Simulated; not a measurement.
# TbZn3, r2SCAN: a self-consistent calculation at fixed positions

Program: an electronic-structure code (development build), plane waves with its own PAW datasets. The cell is a known structure type with other elements put in, then strained and with its atoms displaced. It was generated, and needn't be a real material.

## Input

Lengths are in Å, energies in eV and positions fractional. Keys for the starting density, mixing and convergence are left out.

```yaml
crystal:
  lattice:
    - [4.012675, 0.00191, -0.017647]
    - [0.00191, 4.010821, 0.007724]
    - [-0.017647, 0.007724, 3.997033]
  atoms:
    - { symbol: Tb, position: [0.947925, 0.973335, 0.947277], spin: 6.0 }
    - { symbol: Zn, position: [0.972399, 0.444538, 0.548911], spin: 0.0 }
    - { symbol: Zn, position: [0.46003, 0.006637, 0.470906], spin: 0.0 }
    - { symbol: Zn, position: [0.474909, 0.520752, 0.028897], spin: 0.0 }
kpoints:
  mp_grid: { grid: [5, 5, 5], shift: [0.0, 0.0, 0.5] }
magnetization:
  spin_polarized: true
  magnetic_field: 15.94
scf:
  occupations: { method: fermi_dirac }
hamiltonian:
  pseudopotentials: { kind: paw }
  xc: r2scan
basis:
  ecutwfc: 500
```

## Result

- Free energy: -19933.4675 eV per cell, -4983.3669 eV per atom (its zero depends on the PAW datasets)
- Energy extrapolated to zero smearing: -19933.4181 eV per cell
- Valence electrons: 55
- k-points at the start of the run: 63
- Spin: collinear
- Total spin moment of the cell: about 6.6 μB

Electrons near each atom are the smooth valence density's integral over a sphere (radii in Å: Tb 1.40, Zn 1.40). The spheres may overlap, only waves up to 11 Å⁻¹ are summed, and the values aren't ionic charges. The spin moments are the program's own, from other spheres that don't overlap.

| Atom | Electrons | Spin moment, μB |
|---|---|---|
| Tb 1 | 17.05 | 6.11 |
| Zn 2 | 11.50 | 0.03 |
| Zn 3 | 11.47 | 0.04 |
| Zn 4 | 11.40 | 0.02 |

Long-wave Fourier components of the smooth valence density, as its integral over the cell times exp(-iG·r), in electrons:

| h k l | d, Å | Re | Im |
|---|---|---|---|
| 1 0 0 | 4.013 | 3.81 | 2.24 |
| 0 1 0 | 4.011 | 4.74 | -0.12 |
| 0 0 1 | 3.997 | 3.96 | 3.99 |
| 1 0 -1 | 2.844 | 4.14 | -6.03 |
| 1 1 0 | 2.838 | 2.71 | -0.41 |
| 0 1 1 | 2.837 | 1.90 | 6.94 |
| 1 -1 0 | 2.835 | 2.74 | 3.15 |
| 0 1 -1 | 2.826 | 1.08 | 4.65 |
| 1 0 1 | 2.819 | -0.23 | 11.4 |
| 1 -1 -1 | 2.322 | 29.4 | 3.43 |
| 1 1 -1 | 2.318 | 27.8 | 8.40 |
| 1 1 1 | 2.310 | 26.6 | 9.69 |
| 1 -1 1 | 2.303 | 27.5 | 4.89 |
| 2 0 0 | 2.006 | 23.7 | 11.9 |

This state isn't known to be the ground state. An open f shell has many self-consistent states, and a run often ends in a higher one.
